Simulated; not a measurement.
# I2Ag2, PBE0 with spin-orbit coupling: a self-consistent calculation at fixed positions

Program: an electronic-structure code (development build), plane waves with its own PAW datasets. The cell is strained, with displaced atoms. It was generated, and needn't be a real material.

## Input

Lengths are in Å, energies in eV and positions fractional. Keys for the starting density, mixing and convergence are left out.

```yaml
crystal:
  lattice:
    - [4.61438, -0.023615, -0.067065]
    - [-0.023615, 4.586265, -0.140701]
    - [-0.087858, -0.184324, 6.083165]
  atoms:
    - { symbol: I, position: [0.448393, 0.974906, 0.267245] }
    - { symbol: I, position: [0.959693, 0.474821, 0.722297] }
    - { symbol: Ag, position: [0.942553, 0.016499, 0.993277] }
    - { symbol: Ag, position: [0.500763, 0.532661, 0.975307] }
kpoints:
  mp_grid: { grid: [2, 2, 2], shift: [0, 0, 0] }
magnetization:
  noncollinear: true
  spin_orbit: true
scf:
  occupations: { method: fermi_dirac }
hamiltonian:
  pseudopotentials: { kind: paw_fr }
  xc: pbe0
basis:
  ecutwfc: 420
```

## Result

The hybrid ran on the mesh above. Its free energy and density were then corrected to a 4×4×3 mesh, by adding the change that a PBE run showed between the two meshes.

- Free energy: -30214.8085 eV per cell, -7553.7021 eV per atom (its zero depends on the PAW datasets)
- Valence electrons: 72
- k-points at the start of the run: 8
- Spin: spinor wavefunctions, with every site's spin moment under 0.01 μB

Electrons near each atom are the smooth valence density's integral over a sphere (radii in Å: I 1.40, Ag 1.40). The spheres may overlap, only waves up to 11 Å⁻¹ are summed, and the values aren't ionic charges.

| Atom | Electrons |
|---|---|
| I 1 | 15.15 |
| I 2 | 15.16 |
| Ag 3 | 18.03 |
| Ag 4 | 18.09 |

Long-wave Fourier components of the smooth valence density, as its integral over the cell times exp(-iG·r), in electrons:

| h k l | d, Å | Re | Im |
|---|---|---|---|
| 0 0 1 | 6.073 | 29.6 | 3.18 |
| 1 0 0 | 4.613 | -0.76 | 4.75 |
| 0 1 0 | 4.580 | 0.26 | 1.58 |
| 0 1 -1 | 3.769 | -2.17 | 26.5 |
| 1 0 -1 | 3.726 | 5.39 | -15.8 |
| 1 0 1 | 3.622 | -8.31 | 25.5 |
| 0 1 1 | 3.554 | 4.32 | -22.5 |
| 1 -1 0 | 3.269 | 3.64 | 5.87 |
| 1 1 0 | 3.231 | 6.53 | -8.69 |
| 0 0 2 | 3.036 | 5.33 | 3.71 |
| 1 1 -1 | 2.931 | 27.0 | -0.41 |
| 1 -1 1 | 2.906 | 24.5 | 10.6 |
| 1 -1 -1 | 2.851 | 26.7 | 5.88 |
| 1 1 1 | 2.780 | 25.1 | 3.77 |

This state isn't known to be the ground state.
